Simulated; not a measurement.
# Sc, LDA: a self-consistent calculation at fixed positions

Program: an electronic-structure code (development build), plane waves with its own PAW datasets. The system is an isolated atom, molecule or cluster in a periodic box.

## Input

Lengths are in Å, energies in eV and positions fractional. Keys for the starting density, mixing and convergence are left out.

```yaml
crystal:
  lattice:
    - [10.235088, 0.0, 0.0]
    - [0.0, 9.285887, 0.0]
    - [0.0, 0.0, 11.092794]
  atoms:
    - { symbol: Sc, position: [0.861573, 0.492923, 0.165722] }
kpoints:
  mp_grid: { grid: [1, 1, 1], shift: [0.0, 0.0, 0.0] }
magnetization:
  spin_polarized: false
scf:
  occupations: { method: fermi_dirac }
  lower_state_search: "off"
hamiltonian:
  pseudopotentials: { kind: paw }
  xc: lda
basis:
  ecutwfc: 420
```

## Result

- Free energy: -2084.2466 eV per cell, -2084.2466 eV per atom (its zero depends on the PAW datasets)
- Energy extrapolated to zero smearing: -2084.0825 eV per cell
- Valence electrons: 11
- k-points at the start of the run: 1
- Spin: not polarised

Electrons near each atom are the smooth valence density's integral over a sphere (radii in Å: Sc 1.40). The spheres may overlap, only waves up to 11 Å⁻¹ are summed, and the values aren't ionic charges.

| Atom | Electrons |
|---|---|
| Sc 1 | 9.20 |

Long-wave Fourier components of the smooth valence density, as its integral over the cell times exp(-iG·r), in electrons:

| h k l | d, Å | Re | Im |
|---|---|---|---|
| 0 0 1 | 11.093 | 5.22 | -8.91 |
| 1 0 0 | 10.235 | 6.59 | 7.81 |
| 0 1 0 | 9.286 | -10.0 | -0.45 |
| 1 0 1 | 7.522 | 9.52 | -1.65 |
| 1 0 -1 | 7.522 | -3.22 | 9.11 |
| 0 1 1 | 7.120 | -5.17 | 8.00 |
| 0 1 -1 | 7.120 | -4.44 | -8.43 |
| 1 1 0 | 6.877 | -5.76 | -7.47 |
| 1 -1 0 | 6.877 | -6.40 | -6.93 |
| 1 1 1 | 5.845 | -8.91 | 1.14 |
| 1 1 -1 | 5.845 | 3.37 | -8.33 |
| 1 -1 1 | 5.845 | -8.78 | 1.93 |
| 1 -1 -1 | 5.845 | 2.62 | -8.60 |
| 0 0 2 | 5.546 | -4.32 | -7.70 |

This state isn't known to be the ground state.
